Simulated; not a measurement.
# Si2Au, r2SCAN: a self-consistent calculation at fixed positions

Program: an electronic-structure code (development build), plane waves with its own PAW datasets. The cell is a known structure type with other elements put in, then strained and with its atoms displaced. It was generated, and needn't be a real material.

## Input

Lengths are in Å, energies in eV and positions fractional. Keys for the starting density, mixing and convergence are left out.

```yaml
crystal:
  lattice:
    - [3.460475, -0.042477, 0.003025]
    - [-1.767023, 3.085805, 0.042303]
    - [0.003267, 0.054641, 3.836224]
  atoms:
    - { symbol: Si, position: [0.337889, 0.690247, 0.496662] }
    - { symbol: Si, position: [0.671998, 0.330474, 0.500922] }
    - { symbol: Au, position: [0.995272, 0.988219, 0.005614] }
kpoints:
  mp_grid: { grid: [6, 6, 5], shift: [0.0, 0.0, 0.0] }
magnetization:
  spin_polarized: false
scf:
  occupations: { method: fermi_dirac }
  lower_state_search: "off"
hamiltonian:
  pseudopotentials: { kind: paw }
  xc: r2scan
basis:
  ecutwfc: 500
```

## Result

- Free energy: -14437.6291 eV per cell, -4812.5430 eV per atom (its zero depends on the PAW datasets)
- Energy extrapolated to zero smearing: -14437.6143 eV per cell
- Valence electrons: 27
- k-points at the start of the run: 92
- Spin: not polarised

Electrons near each atom are the smooth valence density's integral over a sphere (radii in Å: Si 1.40, Au 1.40). The spheres may overlap, only waves up to 11 Å⁻¹ are summed, and the values aren't ionic charges.

| Atom | Electrons |
|---|---|
| Si 1 | 4.56 |
| Si 2 | 4.55 |
| Au 3 | 18.08 |

Long-wave Fourier components of the smooth valence density, as its integral over the cell times exp(-iG·r), in electrons:

| h k l | d, Å | Re | Im |
|---|---|---|---|
| 0 0 1 | 3.835 | 10.2 | -0.52 |
| 0 1 0 | 3.063 | 10.9 | 0.95 |
| 1 -1 0 | 3.044 | 10.5 | -0.57 |
| 1 0 0 | 2.982 | 10.6 | 0.38 |
| 0 1 1 | 2.427 | 9.86 | 0.34 |
| 1 -1 -1 | 2.399 | 9.86 | -0.07 |
| 1 0 1 | 2.372 | 9.58 | -0.06 |
| 1 -1 1 | 2.370 | 9.67 | -0.71 |
| 0 1 -1 | 2.361 | 9.40 | 0.97 |
| 1 0 -1 | 2.336 | 9.36 | 0.57 |
| 0 0 2 | 1.917 | 6.75 | -0.47 |
| 1 -2 0 | 1.778 | 5.15 | -0.71 |
| 1 1 0 | 1.740 | 4.80 | 0.61 |
| 2 -1 0 | 1.730 | 4.82 | -0.08 |

This state isn't known to be the ground state.
